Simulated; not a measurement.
# Ca4Cd2As4, PBE: a self-consistent calculation at fixed positions

Program: an electronic-structure code (development build), plane waves with its own PAW datasets. The cell is strained, with displaced atoms. It was generated, and needn't be a real material.

## Input

Lengths are in Å, energies in eV and positions fractional. Keys for the starting density, mixing and convergence are left out.

```yaml
crystal:
  lattice:
    - [4.284849, 0.070627, -0.132477]
    - [2.007379, -8.050887, 0.03212]
    - [0.219198, 0.085113, -6.873341]
  atoms:
    - { symbol: Ca, position: [0.299716, 0.392912, 0.430975] }
    - { symbol: Ca, position: [0.697051, 0.597267, 0.945703] }
    - { symbol: Ca, position: [0.475067, 0.053604, 0.770248] }
    - { symbol: Ca, position: [0.524979, 0.934443, 0.267285] }
    - { symbol: Cd, position: [0.105273, 0.798114, 0.61087] }
    - { symbol: Cd, position: [0.903323, 0.196472, 0.10754] }
    - { symbol: As, position: [0.056329, 0.864258, 0.983058] }
    - { symbol: As, position: [0.912714, 0.13764, 0.486205] }
    - { symbol: As, position: [0.326979, 0.357062, 0.005248] }
    - { symbol: As, position: [0.685742, 0.633787, 0.502668] }
kpoints:
  mp_grid: { grid: [4, 3, 3], shift: [0.0, 0.5, 0.5] }
magnetization:
  spin_polarized: false
scf:
  occupations: { method: fermi_dirac }
  lower_state_search: "off"
hamiltonian:
  pseudopotentials: { kind: paw }
  xc: pbe
basis:
  ecutwfc: 420
```

## Result

- Free energy: -43209.7320 eV per cell, -4320.9732 eV per atom (its zero depends on the PAW datasets)
- Energy extrapolated to zero smearing: -43209.7315 eV per cell
- Valence electrons: 140
- k-points at the start of the run: 19
- Spin: not polarised

Electrons near each atom are the smooth valence density's integral over a sphere (radii in Å: Ca 1.40, Cd 1.40, As 1.40). The spheres may overlap, only waves up to 11 Å⁻¹ are summed, and the values aren't ionic charges.

| Atom | Electrons |
|---|---|
| Ca 1 | 8.46 |
| Ca 2 | 8.44 |
| Ca 3 | 8.54 |
| Ca 4 | 8.53 |
| Cd 5 | 18.91 |
| Cd 6 | 18.92 |
| As 7 | 14.22 |
| As 8 | 14.18 |
| As 9 | 14.22 |
| As 10 | 14.18 |

Long-wave Fourier components of the smooth valence density, as its integral over the cell times exp(-iG·r), in electrons:

| h k l | d, Å | Re | Im |
|---|---|---|---|
| 0 1 0 | 8.081 | 14.3 | -0.27 |
| 0 0 1 | 6.862 | 0.65 | -0.41 |
| 0 1 -1 | 5.291 | 21.9 | -18.3 |
| 0 1 1 | 5.172 | -20.0 | -16.9 |
| 1 0 0 | 4.168 | 18.7 | 1.80 |
| 1 1 0 | 4.102 | 20.0 | 1.23 |
| 0 2 0 | 4.041 | -18.8 | -0.02 |
| 1 0 1 | 3.672 | 9.44 | -5.14 |
| 1 1 1 | 3.607 | -9.75 | 6.00 |
| 0 2 -1 | 3.517 | -0.15 | 17.9 |
| 1 0 -1 | 3.461 | -8.49 | -5.75 |
| 0 2 1 | 3.447 | 0.55 | 18.2 |
| 1 1 -1 | 3.440 | 8.91 | 4.30 |
| 0 0 2 | 3.431 | 46.0 | -13.9 |

This state isn't known to be the ground state.
